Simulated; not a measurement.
# As4K2Ru2, PBE: a self-consistent calculation at fixed positions

Program: an electronic-structure code (development build), plane waves with its own PAW datasets. The cell is a known structure type with other elements put in, at an estimated volume. It was generated, and needn't be a real material.

## Input

Lengths are in Å, energies in eV and positions fractional. Keys for the starting density, mixing and convergence are left out.

```yaml
crystal:
  lattice:
    - [4.327181, 0.0, 0.0]
    - [0.0, 4.327181, 0.0]
    - [0.0, 0.0, 8.9791]
  atoms:
    - { symbol: As, position: [0.75, 0.25, 0.0] }
    - { symbol: As, position: [0.25, 0.75, 0.0] }
    - { symbol: K, position: [0.25, 0.25, 0.6598] }
    - { symbol: K, position: [0.75, 0.75, 0.3402] }
    - { symbol: Ru, position: [0.25, 0.25, 0.0768] }
    - { symbol: Ru, position: [0.75, 0.75, 0.9232] }
    - { symbol: As, position: [0.25, 0.25, 0.3188] }
    - { symbol: As, position: [0.75, 0.75, 0.6812] }
kpoints:
  mp_grid: { grid: [4, 4, 2], shift: [0.0, 0.0, 0.5] }
magnetization:
  spin_polarized: false
scf:
  occupations: { method: fermi_dirac }
  lower_state_search: "off"
hamiltonian:
  pseudopotentials: { kind: paw }
  xc: pbe
basis:
  ecutwfc: 420
```

## Result

- Free energy: -34254.6415 eV per cell, -4281.8302 eV per atom (its zero depends on the PAW datasets)
- Energy extrapolated to zero smearing: -34254.5549 eV per cell
- Valence electrons: 110
- k-points at the start of the run: 6
- Spin: not polarised

Electrons near each atom are the smooth valence density's integral over a sphere (radii in Å: As 1.40, K 1.40, Ru 1.40). The spheres may overlap, only waves up to 11 Å⁻¹ are summed, and the values aren't ionic charges.

| Atom | Electrons |
|---|---|
| As 1 | 14.99 |
| As 2 | 14.99 |
| K 3 | 7.94 |
| K 4 | 7.94 |
| Ru 5 | 16.09 |
| Ru 6 | 16.09 |
| As 7 | 14.29 |
| As 8 | 14.29 |

Long-wave Fourier components of the smooth valence density, as its integral over the cell times exp(-iG·r), in electrons:

| h k l | d, Å | Re | Im |
|---|---|---|---|
| 0 0 1 | 8.979 | 34.2 | 0.00 |
| 0 0 2 | 4.490 | 17.2 | 0.00 |
| 0 1 1 | 3.898 | -21.8 | 0.00 |
| 0 1 -1 | 3.898 | 21.8 | 0.00 |
| 1 0 1 | 3.898 | -21.8 | 0.00 |
| 1 0 -1 | 3.898 | 21.8 | 0.00 |
| 0 1 2 | 3.116 | -10.4 | 0.00 |
| 0 1 -2 | 3.116 | 10.4 | 0.00 |
| 1 0 2 | 3.116 | -10.4 | 0.00 |
| 1 0 -2 | 3.116 | 10.4 | 0.00 |
| 1 1 0 | 3.060 | -30.0 | 0.00 |
| 1 -1 0 | 3.060 | 30.0 | 0.00 |
| 0 0 3 | 2.993 | 51.7 | 0.00 |
| 1 1 1 | 2.896 | 16.5 | 0.00 |

This state isn't known to be the ground state.
